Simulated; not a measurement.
# Mg7Se7, a composed functional: a self-consistent calculation at fixed positions

Program: an electronic-structure code (development build), plane waves with its own PAW datasets. The cell is a slab in vacuum. It was generated, and needn't be a real material.

## Input

Lengths are in Å, energies in eV and positions fractional. Keys for the starting density, mixing and convergence are left out.

```yaml
crystal:
  lattice:
    - [3.972103, 0.0, 0.0]
    - [1.997005, 3.487272, 0.0]
    - [0.0, 0.0, 31.808087]
  atoms:
    - { symbol: Mg, position: [0.160446, 0.186148, 0.024325] }
    - { symbol: Mg, position: [0.491878, 0.450773, 0.130155] }
    - { symbol: Mg, position: [0.766144, 0.592587, 0.222282] }
    - { symbol: Mg, position: [0.184447, 0.969859, 0.335434] }
    - { symbol: Mg, position: [0.509572, 0.26428, 0.423967] }
    - { symbol: Mg, position: [0.941517, 0.603307, 0.543212] }
    - { symbol: Mg, position: [0.110866, 0.945509, 0.622198] }
    - { symbol: Se, position: [0.770344, 0.703213, 0.071312] }
    - { symbol: Se, position: [0.13532, 0.94586, 0.170924] }
    - { symbol: Se, position: [0.522606, 0.231794, 0.283345] }
    - { symbol: Se, position: [0.853021, 0.625054, 0.379981] }
    - { symbol: Se, position: [0.236109, 0.829603, 0.466988] }
    - { symbol: Se, position: [0.494216, 0.266113, 0.587252] }
    - { symbol: Se, position: [0.88513, 0.508717, 0.684162] }
kpoints:
  mp_grid: { grid: [5, 5, 1], shift: [0.5, 0.5, 0.0] }
magnetization:
  spin_polarized: false
scf:
  occupations: { method: fermi_dirac }
  lower_state_search: "off"
hamiltonian:
  pseudopotentials: { kind: paw }
  xc: { exchange: { rpw86: 0.29, slater: 0.71 }, correlation: lyp }
basis:
  ecutwfc: 420
```

## Result

- Free energy: -51065.2304 eV per cell, -3647.5165 eV per atom (its zero depends on the PAW datasets)
- Energy extrapolated to zero smearing: -51065.1498 eV per cell
- Valence electrons: 182
- k-points at the start of the run: 13
- Spin: not polarised

Electrons near each atom are the smooth valence density's integral over a sphere (radii in Å: Mg 1.40, Se 1.40). The spheres may overlap, only waves up to 11 Å⁻¹ are summed, and the values aren't ionic charges.

| Atom | Electrons |
|---|---|
| Mg 1 | 8.86 |
| Mg 2 | 9.16 |
| Mg 3 | 8.72 |
| Mg 4 | 8.90 |
| Mg 5 | 9.06 |
| Mg 6 | 8.84 |
| Mg 7 | 9.02 |
| Se 8 | 15.09 |
| Se 9 | 15.21 |
| Se 10 | 14.99 |
| Se 11 | 15.16 |
| Se 12 | 15.01 |
| Se 13 | 15.24 |
| Se 14 | 14.65 |

Long-wave Fourier components of the smooth valence density, as its integral over the cell times exp(-iG·r), in electrons:

| h k l | d, Å | Re | Im |
|---|---|---|---|
| 0 0 1 | 31.808 | -40.9 | -49.9 |
| 0 0 2 | 15.904 | 7.90 | -36.8 |
| 0 0 3 | 10.603 | 14.7 | -9.81 |
| 0 0 4 | 7.952 | -21.6 | -2.37 |
| 0 0 5 | 6.362 | 7.49 | -12.5 |
| 0 0 6 | 5.301 | -2.60 | -5.97 |
| 0 0 7 | 4.544 | 13.0 | -12.9 |
| 0 0 8 | 3.976 | -21.0 | -2.11 |
| 0 0 9 | 3.534 | -11.2 | -21.9 |
| 0 1 0 | 3.487 | -9.29 | 7.29 |
| 0 1 1 | 3.466 | 9.35 | -8.01 |
| 0 1 -1 | 3.466 | -3.94 | 8.67 |
| 1 1 0 | 3.456 | -7.15 | -6.26 |
| 1 0 0 | 3.447 | 8.26 | 1.78 |

This state isn't known to be the ground state.
